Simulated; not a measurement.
# Os4Tm2O6, r2SCAN: a self-consistent calculation at fixed positions

Program: an electronic-structure code (development build), plane waves with its own PAW datasets. The cell is a known structure type with other elements put in, at an estimated volume. It was generated, and needn't be a real material.

## Input

Lengths are in Å, energies in eV and positions fractional. Keys for the starting density, mixing and convergence are left out.

```yaml
crystal:
  lattice:
    - [10.45881665, 0.0, 0.0]
    - [0.0, 3.82366073, 0.0]
    - [0.0, 0.0, 3.22880753]
  atoms:
    - { symbol: Os, position: [0.072, 0.75, 0.72] }
    - { symbol: Os, position: [0.428, 0.75, 0.72] }
    - { symbol: Os, position: [0.572, 0.25, 0.28] }
    - { symbol: Os, position: [0.928, 0.25, 0.28] }
    - { symbol: Tm, position: [0.25, 0.25, 0.245] }
    - { symbol: Tm, position: [0.75, 0.75, 0.755] }
    - { symbol: O, position: [0.064, 0.25, 0.753] }
    - { symbol: O, position: [0.436, 0.25, 0.753] }
    - { symbol: O, position: [0.564, 0.75, 0.247] }
    - { symbol: O, position: [0.936, 0.75, 0.247] }
    - { symbol: O, position: [0.25, 0.75, 0.387] }
    - { symbol: O, position: [0.75, 0.25, 0.613] }
kpoints:
  mp_grid: { grid: [2, 5, 6], shift: [0.0, 0.0, 0.5] }
magnetization:
  spin_polarized: false
scf:
  occupations: { method: fermi_dirac }
  lower_state_search: standard
hamiltonian:
  pseudopotentials: { kind: paw }
  xc: r2scan
basis:
  ecutwfc: 500
```

## Result

- Free energy: -74830.7560 eV per cell, -6235.8963 eV per atom (its zero depends on the PAW datasets)
- Energy extrapolated to zero smearing: -74830.4315 eV per cell
- Valence electrons: 146
- k-points at the start of the run: 18
- Spin: not polarised

Electrons near each atom are the smooth valence density's integral over a sphere (radii in Å: Os 1.40, Tm 1.40, O 0.95). The spheres may overlap, only waves up to 11 Å⁻¹ are summed, and the values aren't ionic charges.

| Atom | Electrons |
|---|---|
| Os 1 | 15.51 |
| Os 2 | 15.51 |
| Os 3 | 15.51 |
| Os 4 | 15.51 |
| Tm 5 | 21.61 |
| Tm 6 | 21.61 |
| O 7 | 5.95 |
| O 8 | 5.95 |
| O 9 | 5.95 |
| O 10 | 5.95 |
| O 11 | 5.88 |
| O 12 | 5.88 |

Long-wave Fourier components of the smooth valence density, as its integral over the cell times exp(-iG·r), in electrons:

| h k l | d, Å | Re | Im |
|---|---|---|---|
| 2 0 0 | 5.229 | -3.43 | 0.00 |
| 1 1 0 | 3.591 | -13.6 | 0.00 |
| 1 -1 0 | 3.591 | 13.6 | 0.00 |
| 0 0 1 | 3.229 | -12.9 | 0.00 |
| 1 0 1 | 3.085 | -15.1 | 0.00 |
| 1 0 -1 | 3.085 | 15.1 | 0.00 |
| 2 0 1 | 2.747 | 1.65 | 0.00 |
| 2 0 -1 | 2.747 | 1.65 | 0.00 |
| 4 0 0 | 2.615 | 28.9 | 0.00 |
| 3 1 0 | 2.576 | 36.2 | 0.00 |
| 3 -1 0 | 2.576 | -36.2 | 0.00 |
| 0 1 1 | 2.467 | -36.2 | 0.00 |
| 0 1 -1 | 2.467 | 36.2 | 0.00 |
| 1 1 1 | 2.401 | -8.87 | 0.00 |

This state isn't known to be the ground state.
